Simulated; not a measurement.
# Zn4Li4, r2SCAN: a self-consistent calculation at fixed positions

Program: an electronic-structure code (development build), plane waves with its own PAW datasets. The cell is strained, with displaced atoms. It was generated, and needn't be a real material.

## Input

Lengths are in Å, energies in eV and positions fractional. Keys for the starting density, mixing and convergence are left out.

```yaml
crystal:
  lattice:
    - [-3.066336, -0.07885, 2.993512]
    - [3.079957, 0.014726, 3.007133]
    - [0.093576, 6.118185, -0.064125]
  atoms:
    - { symbol: Zn, position: [0.973076, 0.963046, 0.531792] }
    - { symbol: Zn, position: [0.493178, 0.573472, 0.063072] }
    - { symbol: Zn, position: [0.995426, 0.50649, 0.74955] }
    - { symbol: Zn, position: [0.421675, 0.96449, 0.235061] }
    - { symbol: Li, position: [0.964264, 0.93063, 0.006347] }
    - { symbol: Li, position: [0.47224, 0.483425, 0.414123] }
    - { symbol: Li, position: [0.007659, 0.502173, 0.237085] }
    - { symbol: Li, position: [0.480197, 0.037833, 0.78377] }
kpoints:
  mp_grid: { grid: [4, 4, 3], shift: [0.0, 0.0, 0.0] }
magnetization:
  spin_polarized: false
scf:
  occupations: { method: fermi_dirac }
  lower_state_search: "off"
hamiltonian:
  pseudopotentials: { kind: paw }
  xc: r2scan
basis:
  ecutwfc: 500
```

## Result

- Free energy: -14122.6825 eV per cell, -1765.3353 eV per atom (its zero depends on the PAW datasets)
- Energy extrapolated to zero smearing: -14122.6404 eV per cell
- Valence electrons: 60
- k-points at the start of the run: 26
- Spin: not polarised

Electrons near each atom are the smooth valence density's integral over a sphere (radii in Å: Zn 1.40, Li 1.40). The spheres may overlap, only waves up to 11 Å⁻¹ are summed, and the values aren't ionic charges.

| Atom | Electrons |
|---|---|
| Zn 1 | 11.27 |
| Zn 2 | 11.73 |
| Zn 3 | 11.24 |
| Zn 4 | 11.68 |
| Li 5 | 2.98 |
| Li 6 | 3.08 |
| Li 7 | 3.00 |
| Li 8 | 2.76 |

Long-wave Fourier components of the smooth valence density, as its integral over the cell times exp(-iG·r), in electrons:

| h k l | d, Å | Re | Im |
|---|---|---|---|
| 0 0 1 | 6.115 | 1.49 | -3.50 |
| 0 1 0 | 4.303 | 0.27 | 9.60 |
| 1 0 0 | 4.282 | 1.05 | -3.45 |
| 1 0 -1 | 3.569 | -9.63 | -21.3 |
| 0 1 1 | 3.529 | -8.39 | -5.30 |
| 0 1 -1 | 3.509 | -14.8 | 11.0 |
| 1 0 1 | 3.449 | -19.6 | 17.8 |
| 1 -1 0 | 3.072 | -0.68 | -0.14 |
| 0 0 2 | 3.058 | -3.94 | -9.14 |
| 1 1 0 | 3.000 | 0.23 | -3.62 |
| 1 -1 -1 | 2.779 | -3.17 | 5.56 |
| 1 1 -1 | 2.716 | 5.36 | -1.57 |
| 1 -1 1 | 2.712 | -1.58 | 1.00 |
| 1 1 1 | 2.671 | -8.47 | -9.94 |

This state isn't known to be the ground state.
